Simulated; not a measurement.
# NiSb, r2SCAN: a self-consistent calculation at fixed positions

Program: an electronic-structure code (development build), plane waves with its own PAW datasets. The cell is a known structure type with other elements put in, then strained and with its atoms displaced. It was generated, and needn't be a real material.

## Input

Lengths are in Å, energies in eV and positions fractional. Keys for the starting density, mixing and convergence are left out.

```yaml
crystal:
  lattice:
    - [3.242249, -0.007158, -0.054358]
    - [-0.007158, 3.273224, -0.04187]
    - [-0.054358, -0.04187, 3.179927]
  atoms:
    - { symbol: Ni, position: [0.538832, 0.512653, 0.474931] }
    - { symbol: Sb, position: [0.042235, 0.042945, 0.078842] }
kpoints:
  mp_grid: { grid: [6, 6, 6], shift: [0.0, 0.0, 0.0] }
magnetization:
  spin_polarized: false
scf:
  occupations: { method: fermi_dirac }
  lower_state_search: "off"
hamiltonian:
  pseudopotentials: { kind: paw }
  xc: r2scan
basis:
  ecutwfc: 500
```

## Result

- Free energy: -12343.9005 eV per cell, -6171.9502 eV per atom (its zero depends on the PAW datasets)
- Energy extrapolated to zero smearing: -12343.8884 eV per cell
- Valence electrons: 33
- k-points at the start of the run: 112
- Spin: not polarised

Electrons near each atom are the smooth valence density's integral over a sphere (radii in Å: Ni 1.38, Sb 1.40). The spheres may overlap, only waves up to 11 Å⁻¹ are summed, and the values aren't ionic charges.

| Atom | Electrons |
|---|---|
| Ni 1 | 17.64 |
| Sb 2 | 13.22 |

Long-wave Fourier components of the smooth valence density, as its integral over the cell times exp(-iG·r), in electrons:

| h k l | d, Å | Re | Im |
|---|---|---|---|
| 0 1 0 | 3.272 | -5.03 | -1.42 |
| 1 0 0 | 3.241 | -4.65 | 0.94 |
| 0 0 1 | 3.178 | -5.68 | -6.67 |
| 0 1 -1 | 2.310 | 18.1 | -1.25 |
| 1 -1 0 | 2.308 | 18.5 | -1.91 |
| 1 0 -1 | 2.308 | 17.5 | -3.06 |
| 1 1 0 | 2.297 | 17.0 | -7.18 |
| 0 1 1 | 2.251 | 16.3 | -3.66 |
| 1 0 1 | 2.231 | 16.2 | -5.50 |
| 1 1 -1 | 1.900 | -3.42 | 4.43 |
| 1 -1 -1 | 1.873 | -4.68 | 5.72 |
| 1 -1 1 | 1.863 | -5.16 | -2.46 |
| 1 1 1 | 1.825 | -6.88 | -2.86 |
| 0 2 0 | 1.636 | 12.4 | -3.68 |

This state isn't known to be the ground state.
